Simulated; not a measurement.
# As2Mn2Yb, r2SCANh: a self-consistent calculation at fixed positions

Program: an electronic-structure code (development build), plane waves with its own PAW datasets. The cell is strained, with displaced atoms. It was generated, and needn't be a real material.

## Input

Lengths are in Å, energies in eV and positions fractional. Keys for the starting density, mixing and convergence are left out.

```yaml
crystal:
  lattice:
    - [2.082507, 3.605345, 0.146245]
    - [-2.103476, 3.617451, 0.121718]
    - [0.040418, 0.254944, 7.002239]
  atoms:
    - { symbol: As, position: [0.338645, 0.316505, 0.264473] }
    - { symbol: As, position: [0.687973, 0.701581, 0.763974] }
    - { symbol: Mn, position: [0.321069, 0.311003, 0.621941] }
    - { symbol: Mn, position: [0.655693, 0.645051, 0.379241] }
    - { symbol: Yb, position: [0.002381, 0.985237, 0.994128] }
kpoints:
  mp_grid: { grid: [3, 3, 2], shift: [0, 0, 0] }
magnetization:
  spin_polarized: false
scf:
  occupations: { method: fermi_dirac }
hamiltonian:
  pseudopotentials: { kind: paw }
  xc: r2scanh
basis:
  ecutwfc: 500
```

## Result

The hybrid ran on the mesh above. Its free energy and density were then corrected to a 5×5×3 mesh, by adding the change that an r2SCAN run showed between the two meshes.

- Free energy: -31336.6063 eV per cell, -6267.3213 eV per atom (its zero depends on the PAW datasets)
- Valence electrons: 84
- k-points at the start of the run: 10
- Spin: not polarised

Electrons near each atom are the smooth valence density's integral over a sphere (radii in Å: As 1.40, Mn 1.40, Yb 1.40). The spheres may overlap, only waves up to 11 Å⁻¹ are summed, and the values aren't ionic charges.

| Atom | Electrons |
|---|---|
| As 1 | 14.25 |
| As 2 | 14.27 |
| Mn 3 | 14.30 |
| Mn 4 | 14.24 |
| Yb 5 | 22.04 |

Long-wave Fourier components of the smooth valence density, as its integral over the cell times exp(-iG·r), in electrons:

| h k l | d, Å | Re | Im |
|---|---|---|---|
| 0 0 1 | 6.988 | 1.85 | 0.90 |
| 0 1 0 | 3.630 | -1.22 | 0.62 |
| 1 0 0 | 3.610 | -3.47 | -0.19 |
| 1 1 0 | 3.604 | -8.23 | 1.14 |
| 0 0 2 | 3.494 | -3.00 | 5.27 |
| 1 1 1 | 3.304 | 27.7 | -2.72 |
| 1 0 1 | 3.270 | 19.5 | 5.08 |
| 0 1 1 | 3.257 | 18.1 | 7.92 |
| 0 1 -1 | 3.187 | 31.5 | 0.86 |
| 1 0 -1 | 3.147 | 30.2 | -1.17 |
| 1 1 -1 | 3.111 | 21.5 | 5.74 |
| 1 1 2 | 2.606 | 42.0 | 1.63 |
| 1 0 2 | 2.572 | 6.33 | -2.35 |
| 0 1 2 | 2.551 | 4.47 | -1.15 |

This state isn't known to be the ground state.
